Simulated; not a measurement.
# FeAs, r2SCAN: a self-consistent calculation at fixed positions

Program: an electronic-structure code (development build), plane waves with its own PAW datasets. The cell is a known structure type with other elements put in, at an estimated volume. It was generated, and needn't be a real material.

## Input

Lengths are in Å, energies in eV and positions fractional. Keys for the starting density, mixing and convergence are left out.

```yaml
crystal:
  lattice:
    - [0.0, 2.59850789, 2.59850789]
    - [2.59850789, 0.0, 2.59850789]
    - [2.59850789, 2.59850789, 0.0]
  atoms:
    - { symbol: Fe, position: [0.0, 0.0, 0.0], spin: 5.0 }
    - { symbol: As, position: [0.5, 0.5, 0.5] }
kpoints:
  mp_grid: { grid: [6, 6, 6], shift: [0.0, 0.0, 0.0] }
magnetization:
  spin_polarized: true
scf:
  occupations: { method: fermi_dirac, width: 0.0104 }
hamiltonian:
  pseudopotentials: { kind: paw }
  xc: r2scan
basis:
  ecutwfc: 500
```

## Result

- Free energy: -9349.9423 eV per cell, -4674.9711 eV per atom (its zero depends on the PAW datasets)
- Energy extrapolated to zero smearing: -9349.9422 eV per cell
- Valence electrons: 31
- k-points at the start of the run: 112 (the crystal's symmetry wasn't imposed)
- Spin: collinear
- Total spin moment of the cell: about 2.9 μB

Electrons near each atom are the smooth valence density's integral over a sphere (radii in Å: Fe 1.40, As 1.40). The spheres may overlap, only waves up to 11 Å⁻¹ are summed, and the values aren't ionic charges. The spin moments are the program's own, from other spheres that don't overlap.

| Atom | Electrons | Spin moment, μB |
|---|---|---|
| Fe 1 | 15.30 | 3.00 |
| As 2 | 14.14 | -0.12 |

Long-wave Fourier components of the smooth valence density, as its integral over the cell times exp(-iG·r), in electrons:

| h k l | d, Å | Re | Im |
|---|---|---|---|
| 0 1 0 | 3.001 | 1.28 | 0.00 |
| 1 0 0 | 3.001 | 1.31 | 0.00 |
| 0 0 1 | 3.001 | 1.30 | 0.00 |
| 1 1 1 | 3.001 | 1.30 | 0.00 |
| 0 1 1 | 2.599 | 19.4 | 0.00 |
| 1 0 1 | 2.599 | 19.4 | 0.00 |
| 1 1 0 | 2.599 | 19.5 | 0.00 |
| 1 -1 0 | 1.837 | 14.2 | 0.00 |
| 0 1 -1 | 1.837 | 14.2 | 0.00 |
| 1 0 -1 | 1.837 | 14.3 | 0.00 |
| 1 1 2 | 1.837 | 14.2 | 0.00 |
| 1 2 1 | 1.837 | 14.2 | 0.00 |
| 2 1 1 | 1.837 | 14.3 | 0.00 |
| 0 1 2 | 1.567 | 1.00 | 0.00 |

This state isn't known to be the ground state.
